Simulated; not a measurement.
# La2Fe2As2O2, r2SCAN +U: a self-consistent calculation at fixed positions

Program: an electronic-structure code (development build), plane waves with its own PAW datasets. The cell is strained, with displaced atoms. It was generated, and needn't be a real material.

## Input

Lengths are in Å, energies in eV and positions fractional. Keys for the starting density, mixing and convergence are left out.

```yaml
crystal:
  lattice:
    - [4.025916, -0.011287, -0.011052]
    - [-0.011287, 4.043731, 0.024119]
    - [-0.02394, 0.052245, 8.755725]
  atoms:
    - { symbol: La, position: [0.262095, 0.240982, 0.134949] }
    - { symbol: La, position: [0.753636, 0.763795, 0.854383] }
    - { symbol: Fe, position: [0.741125, 0.246617, 0.50127], spin: 4.0 }
    - { symbol: Fe, position: [0.247928, 0.75246, 0.503662], spin: 4.0 }
    - { symbol: As, position: [0.25943, 0.244218, 0.649061] }
    - { symbol: As, position: [0.742739, 0.737714, 0.34939] }
    - { symbol: O, position: [0.768524, 0.251478, 0.998429] }
    - { symbol: O, position: [0.260074, 0.751717, 0.996061] }
kpoints:
  mp_grid: { grid: [5, 5, 2], shift: [0.5, 0.5, 0.0] }
magnetization:
  spin_polarized: true
scf:
  occupations: { method: fermi_dirac }
  lower_state_search: full
hamiltonian:
  pseudopotentials: { kind: paw }
  xc: r2scan
  hubbard:
    projectors: all-electron-ortho-atomic
    sites: [{ species: Fe, l: d, u_eff: 3.47 }]
basis:
  ecutwfc: 500
```

## Result

- Free energy: -32374.5604 eV per cell, -4046.8200 eV per atom (its zero depends on the PAW datasets)
- Energy extrapolated to zero smearing: -32374.5597 eV per cell
- Valence electrons: 96
- k-points at the start of the run: 26
- Spin: collinear
- Total spin moment of the cell: about 0.0 μB

Electrons near each atom are the smooth valence density's integral over a sphere (radii in Å: La 1.40, Fe 1.40, As 1.40, O 0.95). The spheres may overlap, only waves up to 11 Å⁻¹ are summed, and the values aren't ionic charges. The spin moments are the program's own, from other spheres that don't overlap.

| Atom | Electrons | Spin moment, μB |
|---|---|---|
| La 1 | 8.29 | 0.00 |
| La 2 | 8.27 | 0.00 |
| Fe 3 | 15.65 | -3.12 |
| Fe 4 | 15.63 | 3.13 |
| As 5 | 14.54 | 0.00 |
| As 6 | 14.47 | 0.00 |
| O 7 | 5.76 | 0.00 |
| O 8 | 5.76 | 0.00 |

Long-wave Fourier components of the smooth valence density, as its integral over the cell times exp(-iG·r), in electrons:

| h k l | d, Å | Re | Im |
|---|---|---|---|
| 0 0 1 | 8.755 | -23.4 | 0.99 |
| 0 0 2 | 4.378 | 27.5 | -0.69 |
| 0 1 0 | 4.043 | 0.87 | -0.05 |
| 1 0 0 | 4.026 | -1.86 | -0.03 |
| 0 1 1 | 3.688 | 10.2 | 1.02 |
| 1 0 -1 | 3.665 | -9.16 | -0.48 |
| 0 1 -1 | 3.654 | -9.65 | -1.38 |
| 1 0 1 | 3.650 | 11.8 | 0.09 |
| 0 1 2 | 2.988 | -26.4 | -1.71 |
| 1 0 -2 | 2.971 | 27.2 | -1.25 |
| 1 0 2 | 2.955 | -26.9 | -0.20 |
| 0 1 -2 | 2.953 | 27.0 | 0.28 |
| 0 0 3 | 2.918 | -1.15 | 1.10 |
| 1 -1 0 | 2.861 | -4.13 | -1.50 |

This state isn't known to be the ground state.
